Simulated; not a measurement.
# Cl12Hf2Fe2, PBE: a self-consistent calculation at fixed positions

Program: an electronic-structure code (development build), plane waves with its own PAW datasets. The cell is strained, with displaced atoms. It was generated, and needn't be a real material.

## Input

Lengths are in Å, energies in eV and positions fractional. Keys for the starting density, mixing and convergence are left out.

```yaml
crystal:
  lattice:
    - [3.178654, 5.494697, -0.001743]
    - [-3.123006, 5.462569, -0.0166]
    - [0.027892, -0.019882, 11.866167]
  atoms:
    - { symbol: Cl, position: [0.342521, 0.948324, 0.634396] }
    - { symbol: Cl, position: [0.691054, 0.330934, 0.642277] }
    - { symbol: Cl, position: [0.964949, 0.718967, 0.609682] }
    - { symbol: Cl, position: [0.6905, 0.940394, 0.868473] }
    - { symbol: Cl, position: [0.954456, 0.347415, 0.863173] }
    - { symbol: Cl, position: [0.325488, 0.702777, 0.874462] }
    - { symbol: Cl, position: [0.675532, 0.02174, 0.360076] }
    - { symbol: Cl, position: [0.288729, 0.680102, 0.361335] }
    - { symbol: Cl, position: [0.988641, 0.324953, 0.360506] }
    - { symbol: Cl, position: [0.325757, 0.992806, 0.156005] }
    - { symbol: Cl, position: [0.016583, 0.665341, 0.129666] }
    - { symbol: Cl, position: [0.666002, 0.294655, 0.128447] }
    - { symbol: Hf, position: [0.683274, 0.633723, 0.737293] }
    - { symbol: Hf, position: [0.327784, 0.316396, 0.269622] }
    - { symbol: Fe, position: [0.022003, 0.998606, 0.749192] }
    - { symbol: Fe, position: [0.011261, 0.985822, 0.254321] }
kpoints:
  mp_grid: { grid: [4, 4, 2], shift: [0.0, 0.0, 0.0] }
magnetization:
  spin_polarized: false
scf:
  occupations: { method: fermi_dirac }
  lower_state_search: "off"
hamiltonian:
  pseudopotentials: { kind: paw }
  xc: pbe
basis:
  ecutwfc: 420
```

## Result

- Free energy: -53376.1326 eV per cell, -3336.0083 eV per atom (its zero depends on the PAW datasets)
- Energy extrapolated to zero smearing: -53376.0733 eV per cell
- Valence electrons: 168
- k-points at the start of the run: 20
- Spin: not polarised

Electrons near each atom are the smooth valence density's integral over a sphere (radii in Å: Cl 1.28, Hf 1.40, Fe 1.40). The spheres may overlap, only waves up to 11 Å⁻¹ are summed, and the values aren't ionic charges.

| Atom | Electrons |
|---|---|
| Cl 1 | 6.29 |
| Cl 2 | 6.39 |
| Cl 3 | 6.19 |
| Cl 4 | 6.21 |
| Cl 5 | 6.30 |
| Cl 6 | 6.19 |
| Cl 7 | 6.32 |
| Cl 8 | 6.32 |
| Cl 9 | 6.27 |
| Cl 10 | 6.26 |
| Cl 11 | 6.17 |
| Cl 12 | 6.17 |
| Hf 13 | 24.18 |
| Hf 14 | 23.98 |
| Fe 15 | 15.34 |
| Fe 16 | 15.58 |

Long-wave Fourier components of the smooth valence density, as its integral over the cell times exp(-iG·r), in electrons:

| h k l | d, Å | Re | Im |
|---|---|---|---|
| 0 0 1 | 11.866 | -5.54 | -1.33 |
| 0 0 2 | 5.933 | -81.6 | 2.85 |
| 1 0 0 | 5.487 | 11.6 | 0.60 |
| 1 1 0 | 5.478 | 9.34 | -4.97 |
| 0 1 0 | 5.439 | 8.01 | 2.03 |
| 1 0 1 | 4.985 | -41.4 | 1.37 |
| 1 1 -1 | 4.980 | -41.9 | -5.28 |
| 1 0 -1 | 4.976 | 41.8 | 0.72 |
| 1 1 1 | 4.968 | 44.3 | 3.55 |
| 0 1 -1 | 4.955 | 39.0 | 7.22 |
| 0 1 1 | 4.933 | -37.3 | -5.12 |
| 1 0 2 | 4.033 | -0.04 | 3.27 |
| 1 1 -2 | 4.032 | -0.42 | 9.59 |
| 1 0 -2 | 4.023 | -14.0 | 1.39 |

This state isn't known to be the ground state.
